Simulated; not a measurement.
# WC, LDA: a self-consistent calculation at fixed positions

Program: an electronic-structure code (development build), plane waves with its own PAW datasets. The cell matches entry 2100642 of the Crystallography Open Database, at 1.005 times its volume per atom.

## Input

Lengths are in Å, energies in eV and positions fractional. Keys for the starting density, mixing and convergence are left out.

```yaml
crystal:
  lattice:
    - [2.90074913, 0.0, 0.0]
    - [-1.45037457, 2.51212287, 0.0]
    - [0.0, 0.0, 2.84355549]
  atoms:
    - { symbol: W, position: [0.0, 0.0, 0.0] }
    - { symbol: C, position: [0.6667, 0.3333, 0.5] }
kpoints:
  mp_grid: { grid: [7, 7, 6], shift: [0.0, 0.0, 0.0] }
magnetization:
  spin_polarized: false
scf:
  occupations: { method: fermi_dirac }
  lower_state_search: "off"
hamiltonian:
  pseudopotentials: { kind: paw }
  xc: lda
basis:
  ecutwfc: 420
```

## Result

- Free energy: -10373.3210 eV per cell, -5186.6605 eV per atom (its zero depends on the PAW datasets)
- Energy extrapolated to zero smearing: -10373.3141 eV per cell
- Valence electrons: 18
- k-points at the start of the run: 64
- Spin: not polarised

Electrons near each atom are the smooth valence density's integral over a sphere (radii in Å: W 1.40, C 1.06). The spheres may overlap, only waves up to 11 Å⁻¹ are summed, and the values aren't ionic charges.

| Atom | Electrons |
|---|---|
| W 1 | 13.02 |
| C 2 | 4.07 |

Long-wave Fourier components of the smooth valence density, as its integral over the cell times exp(-iG·r), in electrons:

| h k l | d, Å | Re | Im |
|---|---|---|---|
| 0 0 1 | 2.844 | 4.65 | 0.00 |
| 0 1 0 | 2.512 | 4.85 | -1.61 |
| 1 0 0 | 2.512 | 4.85 | 1.61 |
| 1 -1 0 | 2.512 | 4.85 | -1.61 |
| 0 1 1 | 1.883 | 3.91 | 0.92 |
| 0 1 -1 | 1.883 | 3.91 | 0.92 |
| 1 0 1 | 1.883 | 3.91 | -0.92 |
| 1 0 -1 | 1.883 | 3.91 | -0.92 |
| 1 -1 1 | 1.883 | 3.92 | 0.92 |
| 1 -1 -1 | 1.883 | 3.92 | 0.92 |
| 1 1 0 | 1.450 | 2.03 | 0.00 |
| 1 -2 0 | 1.450 | 2.03 | 0.00 |
| 2 -1 0 | 1.450 | 2.03 | 0.00 |
| 0 0 2 | 1.422 | 1.88 | 0.00 |

This state isn't known to be the ground state.
